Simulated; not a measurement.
# SrSb2O6, r2SCAN: a self-consistent calculation at fixed positions

Program: an electronic-structure code (development build), plane waves with its own PAW datasets. The cell matches entry 2009657 of the Crystallography Open Database, at 1.001 times its volume per atom.

## Input

Lengths are in Å, energies in eV and positions fractional. Keys for the starting density, mixing and convergence are left out.

```yaml
crystal:
  lattice:
    - [2.63734, 4.568004, 0.0]
    - [-2.63734, 4.568004, 0.0]
    - [0.0, 0.0, 5.36822]
  atoms:
    - { symbol: Sr, position: [0.0, 0.0, 0.0] }
    - { symbol: Sb, position: [0.33333, 0.33334, 0.5] }
    - { symbol: Sb, position: [0.66667, 0.66666, 0.5] }
    - { symbol: O, position: [0.3798, 0.6202, 0.3035] }
    - { symbol: O, position: [0.0, 0.3798, 0.3035] }
    - { symbol: O, position: [0.6202, 0.0, 0.3035] }
    - { symbol: O, position: [0.0, 0.6202, 0.6965] }
    - { symbol: O, position: [0.6202, 0.3798, 0.6965] }
    - { symbol: O, position: [0.3798, 0.0, 0.6965] }
kpoints:
  mp_grid: { grid: [4, 4, 4], shift: [0.0, 0.0, 0.5] }
magnetization:
  spin_polarized: false
scf:
  occupations: { method: cold, width: 0.1289 }
  lower_state_search: "off"
hamiltonian:
  pseudopotentials: { kind: paw }
  xc: r2scan
basis:
  ecutwfc: 500
```

## Result

- Free energy: -19967.7576 eV per cell, -2218.6397 eV per atom (its zero depends on the PAW datasets)
- Energy extrapolated to zero smearing: -19967.7576 eV per cell
- Valence electrons: 76
- k-points at the start of the run: 10
- Spin: not polarised

Electrons near each atom are the smooth valence density's integral over a sphere (radii in Å: Sr 1.40, Sb 1.40, O 0.95). The spheres may overlap, only waves up to 11 Å⁻¹ are summed, and the values aren't ionic charges.

| Atom | Electrons |
|---|---|
| Sr 1 | 7.96 |
| Sb 2 | 14.19 |
| Sb 3 | 14.19 |
| O 4 | 5.84 |
| O 5 | 5.84 |
| O 6 | 5.84 |
| O 7 | 5.84 |
| O 8 | 5.84 |
| O 9 | 5.84 |

Long-wave Fourier components of the smooth valence density, as its integral over the cell times exp(-iG·r), in electrons:

| h k l | d, Å | Re | Im |
|---|---|---|---|
| 0 0 1 | 5.368 | -27.7 | 0.00 |
| 0 1 0 | 4.568 | -9.41 | 0.00 |
| 1 0 0 | 4.568 | -9.41 | 0.00 |
| 1 1 0 | 4.568 | -9.41 | 0.00 |
| 0 1 1 | 3.479 | 16.5 | 0.00 |
| 0 1 -1 | 3.479 | 16.5 | 0.00 |
| 1 0 1 | 3.479 | 16.5 | 0.00 |
| 1 0 -1 | 3.479 | 16.5 | 0.00 |
| 1 1 1 | 3.479 | 16.5 | 0.00 |
| 1 1 -1 | 3.479 | 16.5 | 0.00 |
| 0 0 2 | 2.684 | 0.39 | 0.00 |
| 1 2 0 | 2.637 | 7.98 | 0.00 |
| 1 -1 0 | 2.637 | 7.98 | 0.00 |
| 2 1 0 | 2.637 | 7.98 | 0.00 |

This state isn't known to be the ground state.
